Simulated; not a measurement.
# Pt2Ni2, a composed functional: a self-consistent calculation at fixed positions

Program: an electronic-structure code (development build), plane waves with its own PAW datasets. The cell is a known structure type with other elements put in, at an estimated volume. It was generated, and needn't be a real material.

## Input

Lengths are in Å, energies in eV and positions fractional. Keys for the starting density, mixing and convergence are left out.

```yaml
crystal:
  lattice:
    - [3.64582044, 0.0, 0.0]
    - [0.0, 3.64582044, 0.0]
    - [0.0, 0.0, 3.71280407]
  atoms:
    - { symbol: Pt, position: [0.0, 0.0, 0.0] }
    - { symbol: Pt, position: [0.5, 0.5, 0.0] }
    - { symbol: Ni, position: [0.0, 0.5, 0.5] }
    - { symbol: Ni, position: [0.5, 0.0, 0.5] }
kpoints:
  mp_grid: { grid: [5, 5, 5], shift: [0.5, 0.5, 0.5] }
magnetization:
  spin_polarized: false
scf:
  occupations: { method: fermi_dirac }
  lower_state_search: "off"
hamiltonian:
  pseudopotentials: { kind: paw }
  xc:
    exchange: { pbe: { weight: 1.0, kappa: 1.072, mu: 0.2058 } }
    correlation: { pbe: { weight: 1.0, beta: 0.0464 } }
basis:
  ecutwfc: 420
```

## Result

- Free energy: -36728.2146 eV per cell, -9182.0536 eV per atom (its zero depends on the PAW datasets)
- Energy extrapolated to zero smearing: -36728.0868 eV per cell
- Valence electrons: 72
- k-points at the start of the run: 18
- Spin: not polarised

Electrons near each atom are the smooth valence density's integral over a sphere (radii in Å: Pt 1.40, Ni 1.38). The spheres may overlap, only waves up to 11 Å⁻¹ are summed, and the values aren't ionic charges.

| Atom | Electrons |
|---|---|
| Pt 1 | 17.43 |
| Pt 2 | 17.43 |
| Ni 3 | 17.98 |
| Ni 4 | 17.98 |

Long-wave Fourier components of the smooth valence density, as its integral over the cell times exp(-iG·r), in electrons:

| h k l | d, Å | Re | Im |
|---|---|---|---|
| 0 0 1 | 3.713 | -4.15 | 0.00 |
| 1 1 0 | 2.578 | -6.60 | 0.00 |
| 1 -1 0 | 2.578 | -6.60 | 0.00 |
| 1 1 1 | 2.118 | 35.9 | 0.00 |
| 1 1 -1 | 2.118 | 35.9 | 0.00 |
| 1 -1 1 | 2.118 | 35.9 | 0.00 |
| 1 -1 -1 | 2.118 | 35.9 | 0.00 |
| 0 0 2 | 1.856 | 30.7 | 0.00 |
| 0 2 0 | 1.823 | 30.0 | 0.00 |
| 2 0 0 | 1.823 | 30.0 | 0.00 |
| 0 2 1 | 1.636 | -8.90 | 0.00 |
| 0 2 -1 | 1.636 | -8.90 | 0.00 |
| 2 0 1 | 1.636 | -8.90 | 0.00 |
| 2 0 -1 | 1.636 | -8.90 | 0.00 |

This state isn't known to be the ground state.
